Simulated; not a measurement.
# Se4SnMnCu2, PBE: a self-consistent calculation at fixed positions

Program: an electronic-structure code (development build), plane waves with its own PAW datasets. The cell is a known structure type with other elements put in, then strained and with its atoms displaced. It was generated, and needn't be a real material.

## Input

Lengths are in Å, energies in eV and positions fractional. Keys for the starting density, mixing and convergence are left out.

```yaml
crystal:
  lattice:
    - [-0.035384, 5.775485, -0.036248]
    - [5.775296, -0.035384, -0.006065]
    - [2.875883, 2.90548, -5.700594]
  atoms:
    - { symbol: Se, position: [0.452394, 0.407639, 0.700653] }
    - { symbol: Se, position: [0.603444, 0.185771, 0.275925] }
    - { symbol: Se, position: [0.901276, 0.865652, 0.68606] }
    - { symbol: Se, position: [0.160465, 0.633595, 0.232182] }
    - { symbol: Sn, position: [0.508667, 0.4935, 0.982129] }
    - { symbol: Mn, position: [0.026261, 0.991628, 0.979494] }
    - { symbol: Cu, position: [0.79032, 0.276188, 0.49931] }
    - { symbol: Cu, position: [0.240546, 0.760712, 0.518655] }
kpoints:
  mp_grid: { grid: [4, 4, 3], shift: [0.5, 0.0, 0.5] }
magnetization:
  spin_polarized: false
scf:
  occupations: { method: fermi_dirac }
  lower_state_search: "off"
hamiltonian:
  pseudopotentials: { kind: paw }
  xc: pbe
basis:
  ecutwfc: 420
```

## Result

- Free energy: -45047.1920 eV per cell, -5630.8990 eV per atom (its zero depends on the PAW datasets)
- Energy extrapolated to zero smearing: -45046.9945 eV per cell
- Valence electrons: 131
- k-points at the start of the run: 24
- Spin: not polarised

Electrons near each atom are the smooth valence density's integral over a sphere (radii in Å: Se 1.40, Sn 1.40, Mn 1.40, Cu 1.40). The spheres may overlap, only waves up to 11 Å⁻¹ are summed, and the values aren't ionic charges.

| Atom | Electrons |
|---|---|
| Se 1 | 15.26 |
| Se 2 | 15.14 |
| Se 3 | 15.36 |
| Se 4 | 15.16 |
| Sn 5 | 12.57 |
| Mn 6 | 13.92 |
| Cu 7 | 18.74 |
| Cu 8 | 18.76 |

Long-wave Fourier components of the smooth valence density, as its integral over the cell times exp(-iG·r), in electrons:

| h k l | d, Å | Re | Im |
|---|---|---|---|
| 0 0 1 | 5.679 | -20.6 | 3.42 |
| 1 0 1 | 5.174 | -6.07 | -3.87 |
| 0 1 1 | 5.152 | -5.33 | 3.47 |
| 0 1 0 | 5.143 | -6.03 | 0.75 |
| 1 0 0 | 5.122 | 1.37 | -1.41 |
| 1 -1 0 | 4.109 | -9.63 | -14.9 |
| 1 1 1 | 4.059 | -8.81 | 3.58 |
| 1 -1 1 | 3.341 | 44.4 | 43.6 |
| 1 1 2 | 3.318 | 47.8 | -48.1 |
| 1 -1 -1 | 3.317 | 39.5 | -42.4 |
| 1 1 0 | 3.286 | 63.0 | 34.9 |
| 1 0 2 | 3.185 | 6.94 | -4.29 |
| 0 1 2 | 3.170 | 17.4 | 4.59 |
| 0 1 -1 | 3.163 | 7.67 | -0.21 |

This state isn't known to be the ground state.
